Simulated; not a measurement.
# Cs4F8O2Te2, PBE: a self-consistent calculation at fixed positions

Program: an electronic-structure code (development build), plane waves with its own PAW datasets. The cell is disordered. It was generated, and needn't be a real material.

## Input

Lengths are in Å, energies in eV and positions fractional. Keys for the starting density, mixing and convergence are left out.

```yaml
crystal:
  lattice:
    - [6.390767, -0.705198, 1.809304]
    - [-1.011936, 8.505247, -0.144495]
    - [0.766997, 1.624745, 7.415093]
  atoms:
    - { symbol: Cs, position: [0.487722, 0.797499, 0.380067] }
    - { symbol: Cs, position: [0.180055, 0.03627, 0.664389] }
    - { symbol: F, position: [0.785964, 0.015288, 0.992068] }
    - { symbol: F, position: [0.945962, 0.283465, 0.716619] }
    - { symbol: F, position: [0.709508, 0.949125, 0.720544] }
    - { symbol: F, position: [0.173007, 0.837379, 0.053119] }
    - { symbol: F, position: [0.344637, 0.703433, 0.9601] }
    - { symbol: F, position: [0.887504, 0.806739, 0.050337] }
    - { symbol: F, position: [0.979092, 0.930292, 0.193206] }
    - { symbol: F, position: [0.463866, 0.600097, 0.750284] }
    - { symbol: Cs, position: [0.591165, 0.430001, 0.208593] }
    - { symbol: Cs, position: [0.111333, 0.298791, 0.031637] }
    - { symbol: O, position: [0.518451, 0.893429, 0.972028] }
    - { symbol: O, position: [0.005725, 0.673399, 0.886935] }
    - { symbol: Te, position: [0.773765, 0.203681, 0.516859] }
    - { symbol: Te, position: [0.57872, 0.175557, 0.909628] }
kpoints:
  mp_grid: { grid: [3, 3, 3], shift: [0.0, 0.0, 0.0] }
magnetization:
  spin_polarized: false
scf:
  occupations: { method: fermi_dirac }
  lower_state_search: "off"
hamiltonian:
  pseudopotentials: { kind: paw }
  xc: pbe
basis:
  ecutwfc: 420
```

## Result

- Free energy: -44225.4391 eV per cell, -2764.0899 eV per atom (its zero depends on the PAW datasets)
- Energy extrapolated to zero smearing: -44225.2318 eV per cell
- Valence electrons: 136
- k-points at the start of the run: 14
- Spin: not polarised

Electrons near each atom are the smooth valence density's integral over a sphere (radii in Å: Cs 1.40, F 0.96, O 0.95, Te 1.40). The spheres may overlap, only waves up to 11 Å⁻¹ are summed, and the values aren't ionic charges.

| Atom | Electrons |
|---|---|
| Cs 1 | 6.70 |
| Cs 2 | 6.71 |
| F 3 | 6.63 |
| F 4 | 6.68 |
| F 5 | 6.59 |
| F 6 | 6.50 |
| F 7 | 6.47 |
| F 8 | 6.53 |
| F 9 | 6.57 |
| F 10 | 6.56 |
| Cs 11 | 6.70 |
| Cs 12 | 6.71 |
| O 13 | 5.28 |
| O 14 | 5.24 |
| Te 15 | 14.05 |
| Te 16 | 13.97 |

Long-wave Fourier components of the smooth valence density, as its integral over the cell times exp(-iG·r), in electrons:

| h k l | d, Å | Re | Im |
|---|---|---|---|
| 0 1 0 | 8.015 | 29.4 | -2.42 |
| 0 0 1 | 6.894 | 33.3 | 18.5 |
| 0 1 1 | 6.151 | 17.6 | 22.7 |
| 1 0 0 | 5.985 | -3.31 | 20.8 |
| 1 0 1 | 5.787 | -2.77 | -13.1 |
| 1 -1 0 | 5.709 | -15.5 | 16.5 |
| 1 -1 1 | 4.833 | -11.5 | -22.7 |
| 0 1 -1 | 4.623 | -2.38 | 15.5 |
| 1 1 1 | 4.562 | -7.80 | 19.1 |
| 1 1 0 | 4.215 | 26.3 | 11.7 |
| 1 -1 -1 | 4.061 | 14.2 | 4.72 |
| 0 2 0 | 4.008 | -20.0 | 1.66 |
| 0 2 1 | 3.986 | 19.5 | 4.41 |
| 1 -2 0 | 3.935 | -6.46 | -12.1 |

This state isn't known to be the ground state.
